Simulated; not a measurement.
# EuS, PBE +U with spin-orbit coupling: a self-consistent calculation at fixed positions

Program: an electronic-structure code (development build), plane waves with its own PAW datasets. The cell is a known structure type with other elements put in, at an estimated volume. It was generated, and needn't be a real material.

## Input

Lengths are in Å, energies in eV and positions fractional. Keys for the starting density, mixing and convergence are left out.

```yaml
crystal:
  lattice:
    - [0.0, 3.00021016, 3.00021016]
    - [3.00021016, 0.0, 3.00021016]
    - [3.00021016, 3.00021016, 0.0]
  atoms:
    - { symbol: Eu, position: [0.0, 0.0, 0.0] }
    - { symbol: S, position: [0.5, 0.5, 0.5] }
kpoints:
  mp_grid: { grid: [5, 5, 5], shift: [0.0, 0.0, 0.0] }
magnetization:
  noncollinear: true
  spin_orbit: true
scf:
  occupations: { method: fermi_dirac }
hamiltonian:
  pseudopotentials: { kind: paw_fr }
  xc: pbe
  hubbard:
    projectors: all-electron-ortho-atomic
    sites: [{ species: Eu, l: f, u: 4.03, j: 0.86 }]
basis:
  ecutwfc: 420
```

## Result

- Free energy: -9678.8223 eV per cell, -4839.4111 eV per atom (its zero depends on the PAW datasets)
- Energy extrapolated to zero smearing: -9678.7645 eV per cell
- Valence electrons: 23
- k-points at the start of the run: 10
- Spin: spinor wavefunctions, with every site's spin moment under 0.01 μB

Electrons near each atom are the smooth valence density's integral over a sphere (radii in Å: Eu 1.40, S 1.32). The spheres may overlap, only waves up to 11 Å⁻¹ are summed, and the values aren't ionic charges.

| Atom | Electrons |
|---|---|
| Eu 1 | 14.59 |
| S 2 | 5.32 |

Eigenvalues of the Hubbard occupation matrices (spin and orbital together):

- Eu 1 4f: 0.02 0.02 0.02 0.02 0.02 0.02 0.12 0.12 1.00 1.00 1.00 1.00 1.00 1.00

Long-wave Fourier components of the smooth valence density, as its integral over the cell times exp(-iG·r), in electrons:

| h k l | d, Å | Re | Im |
|---|---|---|---|
| 0 0 1 | 3.464 | 7.42 | 0.00 |
| 0 1 0 | 3.464 | 7.42 | 0.00 |
| 1 0 0 | 3.464 | 7.42 | 0.00 |
| 1 1 1 | 3.464 | 7.42 | 0.00 |
| 0 1 1 | 3.000 | 12.2 | 0.00 |
| 1 0 1 | 3.000 | 12.2 | 0.00 |
| 1 1 0 | 3.000 | 12.2 | 0.00 |
| 0 1 -1 | 2.122 | 7.46 | 0.00 |
| 1 0 -1 | 2.122 | 7.46 | 0.00 |
| 1 1 2 | 2.122 | 7.46 | 0.00 |
| 1 2 1 | 2.122 | 7.46 | 0.00 |
| 1 -1 0 | 2.122 | 7.46 | 0.00 |
| 2 1 1 | 2.122 | 7.46 | 0.00 |
| 0 1 2 | 1.809 | 4.55 | 0.00 |

A later search on this cell and these settings reached a state 1594 meV per atom lower, so the state above isn't the ground state.
